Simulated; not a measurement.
# Ni2Si2Ce2, a composed functional: a self-consistent calculation at fixed positions

Program: an electronic-structure code (development build), plane waves with its own PAW datasets. The cell is a known structure type with other elements put in, at an estimated volume. It was generated, and needn't be a real material.

## Input

Lengths are in Å, energies in eV and positions fractional. Keys for the starting density, mixing and convergence are left out.

```yaml
crystal:
  lattice:
    - [4.133824, 0.0, 0.0]
    - [-2.066912, 3.579999, 0.0]
    - [0.0, 0.0, 7.793463]
  atoms:
    - { symbol: Ni, position: [0.3333, 0.6667, 0.75] }
    - { symbol: Ni, position: [0.6666, 0.3333, 0.25] }
    - { symbol: Si, position: [0.3333, 0.6667, 0.25] }
    - { symbol: Si, position: [0.6666, 0.3333, 0.75] }
    - { symbol: Ce, position: [0.0, 0.0, 0.0] }
    - { symbol: Ce, position: [0.0, 0.0, 0.5] }
kpoints:
  mp_grid: { grid: [5, 5, 3], shift: [0.0, 0.0, 0.0] }
magnetization:
  spin_polarized: false
scf:
  occupations: { method: gaussian, width: 0.0729 }
  lower_state_search: standard
hamiltonian:
  pseudopotentials: { kind: paw }
  xc: { exchange: r2scan, correlation: pbesol }
basis:
  ecutwfc: 500
```

## Result

- Free energy: -26186.3430 eV per cell, -4364.3905 eV per atom (its zero depends on the PAW datasets)
- Energy extrapolated to zero smearing: -26186.3409 eV per cell
- Valence electrons: 68
- k-points at the start of the run: 18
- Spin: not polarised

Electrons near each atom are the smooth valence density's integral over a sphere (radii in Å: Ni 1.38, Si 1.40, Ce 1.40). The spheres may overlap, only waves up to 11 Å⁻¹ are summed, and the values aren't ionic charges.

| Atom | Electrons |
|---|---|
| Ni 1 | 17.81 |
| Ni 2 | 17.81 |
| Si 3 | 3.55 |
| Si 4 | 3.55 |
| Ce 5 | 9.30 |
| Ce 6 | 9.30 |

Long-wave Fourier components of the smooth valence density, as the integral over the cell of the density times exp(-iG·r), in electrons:

| h k l | d, Å | Re | Im |
|---|---|---|---|
| 0 0 2 | 3.897 | -21.3 | 0.00 |
| 0 1 0 | 3.580 | -4.70 | 0.00 |
| 1 0 0 | 3.580 | -4.71 | -0.01 |
| 1 -1 0 | 3.580 | -4.71 | -0.01 |
| 0 1 1 | 3.253 | -22.1 | 0.00 |
| 0 1 -1 | 3.253 | 22.1 | 0.00 |
| 1 0 1 | 3.253 | 22.1 | 0.01 |
| 1 0 -1 | 3.253 | -22.1 | -0.01 |
| 1 -1 1 | 3.253 | -22.1 | -0.01 |
| 1 -1 -1 | 3.253 | 22.1 | 0.01 |
| 0 1 2 | 2.636 | 20.4 | 0.00 |
| 0 1 -2 | 2.636 | 20.4 | 0.00 |
| 1 0 2 | 2.636 | 20.4 | 0.00 |
| 1 0 -2 | 2.636 | 20.4 | 0.00 |

This state isn't known to be the ground state. Spin polarisation was switched off, and a magnetic state may lie much lower.
